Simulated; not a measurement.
# YSi2B2, PBE: a self-consistent calculation at fixed positions

Program: an electronic-structure code (development build), plane waves with its own PAW datasets. The cell is a known structure type with other elements put in, then strained and with its atoms displaced. It was generated, and needn't be a real material.

## Input

Lengths are in Å, energies in eV and positions fractional. Keys for the starting density, mixing and convergence are left out.

```yaml
crystal:
  lattice:
    - [-0.029749, 3.973674, -0.015672]
    - [3.981347, -0.029749, -0.004852]
    - [1.981521, 1.990445, -4.635077]
  atoms:
    - { symbol: "Y", position: [0.950549, 0.987223, 0.011186] }
    - { symbol: Si, position: [0.382374, 0.346286, 0.234686] }
    - { symbol: Si, position: [0.641475, 0.686806, 0.672408] }
    - { symbol: B, position: [0.76778, 0.212651, 0.481602] }
    - { symbol: B, position: [0.187619, 0.724308, 0.509961] }
kpoints:
  mp_grid: { grid: [5, 5, 4], shift: [0.0, 0.5, 0.5] }
magnetization:
  spin_polarized: false
scf:
  occupations: { method: fermi_dirac }
  lower_state_search: "off"
hamiltonian:
  pseudopotentials: { kind: paw }
  xc: pbe
basis:
  ecutwfc: 420
```

## Result

- Free energy: -5430.7545 eV per cell, -1086.1509 eV per atom (its zero depends on the PAW datasets)
- Energy extrapolated to zero smearing: -5430.7102 eV per cell
- Valence electrons: 25
- k-points at the start of the run: 50
- Spin: not polarised

Electrons near each atom are the smooth valence density's integral over a sphere (radii in Å: Y 1.40, Si 1.40, B 1.15). The spheres may overlap, only waves up to 11 Å⁻¹ are summed, and the values aren't ionic charges.

| Atom | Electrons |
|---|---|
| Y 1 | 8.89 |
| Si 2 | 3.48 |
| Si 3 | 3.84 |
| B 4 | 2.75 |
| B 5 | 2.68 |

Long-wave Fourier components of the smooth valence density, as its integral over the cell times exp(-iG·r), in electrons:

| h k l | d, Å | Re | Im |
|---|---|---|---|
| 0 0 1 | 4.625 | 2.43 | -0.94 |
| 1 0 1 | 3.661 | 3.72 | 1.00 |
| 0 1 1 | 3.660 | 3.35 | -0.56 |
| 0 1 0 | 3.653 | 4.94 | 0.72 |
| 1 0 0 | 3.640 | 4.64 | 2.32 |
| 1 -1 0 | 2.833 | 4.06 | 1.35 |
| 1 1 1 | 2.791 | 3.93 | 0.76 |
| 1 0 2 | 2.445 | 4.80 | 1.16 |
| 0 1 2 | 2.441 | 4.99 | 0.17 |
| 0 1 -1 | 2.435 | 4.78 | 0.23 |
| 1 0 -1 | 2.426 | 3.75 | 1.05 |
| 1 -1 1 | 2.420 | 5.21 | 0.41 |
| 1 -1 -1 | 2.412 | 5.36 | 0.97 |
| 1 1 2 | 2.398 | 5.28 | 1.64 |

This state isn't known to be the ground state.
